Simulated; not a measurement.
# Hg2Bi4S8, a composed functional: a self-consistent calculation at fixed positions

Program: an electronic-structure code (development build), plane waves with its own PAW datasets. The cell is disordered. It was generated, and needn't be a real material.

## Input

Lengths are in Å, energies in eV and positions fractional. Keys for the starting density, mixing and convergence are left out.

```yaml
crystal:
  lattice:
    - [7.456863, 0.722844, 1.009207]
    - [-0.362225, 7.89465, 0.018096]
    - [0.514236, 1.701781, 6.614977]
  atoms:
    - { symbol: Hg, position: [0.864331, 0.733394, 0.629936] }
    - { symbol: Hg, position: [0.70315, 0.140705, 0.022655] }
    - { symbol: Bi, position: [0.055904, 0.402099, 0.027332] }
    - { symbol: Bi, position: [0.460544, 0.380117, 0.722898] }
    - { symbol: Bi, position: [0.503965, 0.975805, 0.624607] }
    - { symbol: Bi, position: [0.092791, 0.166658, 0.678513] }
    - { symbol: S, position: [0.224521, 0.008362, 0.296234] }
    - { symbol: S, position: [0.503647, 0.761047, 0.298697] }
    - { symbol: S, position: [0.412853, 0.370532, 0.189744] }
    - { symbol: S, position: [0.162043, 0.77449, 0.830501] }
    - { symbol: S, position: [0.863582, 0.126554, 0.384508] }
    - { symbol: S, position: [0.19107, 0.552276, 0.451255] }
    - { symbol: S, position: [0.915419, 0.831412, 0.171494] }
    - { symbol: S, position: [0.766228, 0.503263, 0.356876] }
kpoints:
  mp_grid: { grid: [3, 3, 3], shift: [0.5, 0.0, 0.5] }
magnetization:
  spin_polarized: false
scf:
  occupations: { method: fermi_dirac, width: 0.0456 }
  lower_state_search: "off"
hamiltonian:
  pseudopotentials: { kind: paw }
  xc: { exchange: rpw86, correlation: lyp }
basis:
  ecutwfc: 420
```

## Result

- Free energy: -84959.4444 eV per cell, -6068.5317 eV per atom (its zero depends on the PAW datasets)
- Energy extrapolated to zero smearing: -84959.4041 eV per cell
- Valence electrons: 148
- k-points at the start of the run: 14
- Spin: not polarised

Electrons near each atom are the smooth valence density's integral over a sphere (radii in Å: Hg 1.40, Bi 1.40, S 1.32). The spheres may overlap, only waves up to 11 Å⁻¹ are summed, and the values aren't ionic charges.

| Atom | Electrons |
|---|---|
| Hg 1 | 18.46 |
| Hg 2 | 18.47 |
| Bi 3 | 12.60 |
| Bi 4 | 12.64 |
| Bi 5 | 12.60 |
| Bi 6 | 12.63 |
| S 7 | 4.97 |
| S 8 | 4.92 |
| S 9 | 4.98 |
| S 10 | 5.07 |
| S 11 | 5.11 |
| S 12 | 5.00 |
| S 13 | 4.94 |
| S 14 | 5.01 |

Long-wave Fourier components of the smooth valence density, as its integral over the cell times exp(-iG·r), in electrons:

| h k l | d, Å | Re | Im |
|---|---|---|---|
| 0 1 0 | 7.658 | 7.78 | -13.0 |
| 1 0 0 | 7.362 | 8.35 | 11.3 |
| 0 0 1 | 6.473 | -6.62 | 18.0 |
| 0 1 1 | 5.666 | -4.15 | -20.9 |
| 1 0 1 | 5.503 | 7.40 | 4.01 |
| 1 -1 0 | 5.323 | 0.44 | 2.42 |
| 1 1 0 | 5.292 | -12.7 | 19.4 |
| 1 1 1 | 4.968 | 6.65 | 2.32 |
| 0 1 -1 | 4.442 | -2.14 | -25.7 |
| 1 0 -1 | 4.402 | -1.39 | 4.83 |
| 1 -1 -1 | 4.128 | -30.9 | 1.25 |
| 1 -1 1 | 4.095 | -11.1 | 25.7 |
| 0 2 0 | 3.829 | -8.31 | -2.25 |
| 0 2 1 | 3.713 | -1.99 | -7.97 |

This state isn't known to be the ground state.
